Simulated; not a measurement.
# F12Br4, PBE: a self-consistent calculation at fixed positions

Program: an electronic-structure code (development build), plane waves with its own PAW datasets. The cell is a slab in vacuum. It was generated, and needn't be a real material.

## Input

Lengths are in Å, energies in eV and positions fractional. Keys for the starting density, mixing and convergence are left out.

```yaml
crystal:
  lattice:
    - [4.505103, 0.0, 0.0]
    - [-1.332054, 4.24055, 0.0]
    - [0.0, 0.0, 29.60756566]
  atoms:
    - { symbol: F, position: [0.083211, 0.864863, 0.28708878] }
    - { symbol: F, position: [0.09292, 0.833572, 0.50598038] }
    - { symbol: F, position: [0.868891, 0.105605, 0.39747338] }
    - { symbol: F, position: [0.946444, 0.130031, 0.6177755] }
    - { symbol: F, position: [0.605955, 0.383633, 0.45140876] }
    - { symbol: F, position: [0.592872, 0.431494, 0.67824755] }
    - { symbol: F, position: [0.426827, 0.550702, 0.34847986] }
    - { symbol: F, position: [0.49509, 0.520954, 0.56909757] }
    - { symbol: F, position: [0.272625, 0.752111, 0.43429995] }
    - { symbol: F, position: [0.322749, 0.73159, 0.65806692] }
    - { symbol: F, position: [0.800971, 0.255015, 0.3265243] }
    - { symbol: F, position: [0.751538, 0.236632, 0.54825713] }
    - { symbol: Br, position: [0.360936, 0.612307, 0.48228272] }
    - { symbol: Br, position: [0.438722, 0.63226, 0.71291122] }
    - { symbol: Br, position: [0.662625, 0.335375, 0.37323036] }
    - { symbol: Br, position: [0.665827, 0.305135, 0.59835651] }
kpoints:
  mp_grid: { grid: [4, 4, 1], shift: [0.0, 0.0, 0.0] }
magnetization:
  spin_polarized: false
scf:
  occupations: { method: fermi_dirac }
  lower_state_search: "off"
hamiltonian:
  pseudopotentials: { kind: paw }
  xc: pbe
efield:
  axis: 3
  dipole_correction: true
basis:
  ecutwfc: 420
```

## Result

- Free energy: -20805.8187 eV per cell, -1300.3637 eV per atom (its zero depends on the PAW datasets)
- Energy extrapolated to zero smearing: -20805.6093 eV per cell
- Valence electrons: 112
- k-points at the start of the run: 10
- Spin: not polarised

Electrons near each atom are the smooth valence density's integral over a sphere (radii in Å: F 0.96, Br 1.40). The spheres may overlap, only waves up to 11 Å⁻¹ are summed, and the values aren't ionic charges.

| Atom | Electrons |
|---|---|
| F 1 | 6.36 |
| F 2 | 6.64 |
| F 3 | 6.76 |
| F 4 | 6.74 |
| F 5 | 6.65 |
| F 6 | 6.81 |
| F 7 | 6.69 |
| F 8 | 6.86 |
| F 9 | 6.76 |
| F 10 | 6.69 |
| F 11 | 6.78 |
| F 12 | 6.87 |
| Br 13 | 6.97 |
| Br 14 | 7.15 |
| Br 15 | 7.97 |
| Br 16 | 8.53 |

Long-wave Fourier components of the smooth valence density, as its integral over the cell times exp(-iG·r), in electrons:

| h k l | d, Å | Re | Im |
|---|---|---|---|
| 0 0 1 | 29.608 | -78.4 | -0.66 |
| 0 0 2 | 14.804 | 13.0 | 1.31 |
| 0 0 3 | 9.869 | 23.0 | -1.23 |
| 0 0 4 | 7.402 | -13.8 | 0.52 |
| 0 0 5 | 5.921 | -6.29 | -0.43 |
| 0 0 6 | 4.935 | 7.33 | 1.06 |
| 1 0 0 | 4.298 | -13.3 | 6.98 |
| 1 0 1 | 4.253 | 10.9 | -17.7 |
| 1 0 -1 | 4.253 | 7.92 | 5.40 |
| 0 1 0 | 4.241 | -15.4 | -3.73 |
| 0 0 7 | 4.230 | 4.93 | -1.27 |
| 0 1 1 | 4.198 | 8.87 | -2.35 |
| 0 1 -1 | 4.198 | 12.5 | 12.3 |
| 1 0 2 | 4.128 | -1.38 | 7.15 |

This state isn't known to be the ground state.
